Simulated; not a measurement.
# Sn6Ag4Li6, a composed functional: a self-consistent calculation at fixed positions

Program: an electronic-structure code (development build), plane waves with its own PAW datasets. The cell is a known structure type with other elements put in, at an estimated volume. It was generated, and needn't be a real material.

## Input

Lengths are in Å, energies in eV and positions fractional. Keys for the starting density, mixing and convergence are left out.

```yaml
crystal:
  lattice:
    - [6.563193, 0.0, 0.0]
    - [0.0, 6.563193, 0.0]
    - [0.0, 0.0, 6.681341]
  atoms:
    - { symbol: Sn, position: [0.25, 0.25, 0.25] }
    - { symbol: Sn, position: [0.25, 0.25, 0.75] }
    - { symbol: Sn, position: [0.75, 0.75, 0.75] }
    - { symbol: Sn, position: [0.75, 0.75, 0.25] }
    - { symbol: Ag, position: [0.0, 0.0, 0.0] }
    - { symbol: Ag, position: [0.5, 0.0, 0.5] }
    - { symbol: Ag, position: [0.5, 0.5, 0.0] }
    - { symbol: Ag, position: [0.0, 0.5, 0.5] }
    - { symbol: Li, position: [0.0, 0.0, 0.5] }
    - { symbol: Li, position: [0.5, 0.0, 0.0] }
    - { symbol: Li, position: [0.5, 0.5, 0.5] }
    - { symbol: Li, position: [0.0, 0.5, 0.0] }
    - { symbol: Sn, position: [0.25, 0.75, 0.25] }
    - { symbol: Sn, position: [0.75, 0.25, 0.75] }
    - { symbol: Li, position: [0.75, 0.25, 0.25] }
    - { symbol: Li, position: [0.25, 0.75, 0.75] }
kpoints:
  mp_grid: { grid: [3, 3, 3], shift: [0.0, 0.0, 0.0] }
magnetization:
  spin_polarized: false
scf:
  occupations: { method: fermi_dirac }
  lower_state_search: "off"
hamiltonian:
  pseudopotentials: { kind: paw }
  xc: { exchange: { b88: 0.39, rpw86: 0.61 }, correlation: lda }
basis:
  ecutwfc: 420
```

## Result

- Free energy: -68680.4779 eV per cell, -4292.5299 eV per atom (its zero depends on the PAW datasets)
- Energy extrapolated to zero smearing: -68680.4226 eV per cell
- Valence electrons: 178
- k-points at the start of the run: 6
- Spin: not polarised

Electrons near each atom are the smooth valence density's integral over a sphere (radii in Å: Sn 1.40, Ag 1.40, Li 1.40). The spheres may overlap, only waves up to 11 Å⁻¹ are summed, and the values aren't ionic charges.

| Atom | Electrons |
|---|---|
| Sn 1 | 12.40 |
| Sn 2 | 12.40 |
| Sn 3 | 12.40 |
| Sn 4 | 12.40 |
| Ag 5 | 18.21 |
| Ag 6 | 18.21 |
| Ag 7 | 18.21 |
| Ag 8 | 18.21 |
| Li 9 | 2.74 |
| Li 10 | 2.74 |
| Li 11 | 2.74 |
| Li 12 | 2.74 |
| Sn 13 | 12.40 |
| Sn 14 | 12.40 |
| Li 15 | 2.60 |
| Li 16 | 2.60 |

Long-wave Fourier components of the smooth valence density, as its integral over the cell times exp(-iG·r), in electrons:

| h k l | d, Å | Re | Im |
|---|---|---|---|
| 0 1 1 | 4.682 | 17.2 | 0.00 |
| 0 1 -1 | 4.682 | -17.2 | 0.00 |
| 1 0 1 | 4.682 | -17.2 | 0.00 |
| 1 0 -1 | 4.682 | 17.2 | 0.00 |
| 1 1 0 | 4.641 | -17.2 | 0.00 |
| 1 -1 0 | 4.641 | 17.2 | 0.00 |
| 1 1 1 | 3.812 | 50.1 | 0.00 |
| 1 1 -1 | 3.812 | 50.1 | 0.00 |
| 1 -1 1 | 3.812 | 50.1 | 0.00 |
| 1 -1 -1 | 3.812 | 50.1 | 0.00 |
| 0 0 2 | 3.341 | 4.62 | 0.00 |
| 0 2 0 | 3.282 | 4.73 | 0.00 |
| 2 0 0 | 3.282 | 4.73 | 0.00 |
| 1 1 2 | 2.711 | 11.6 | 0.00 |

This state isn't known to be the ground state.
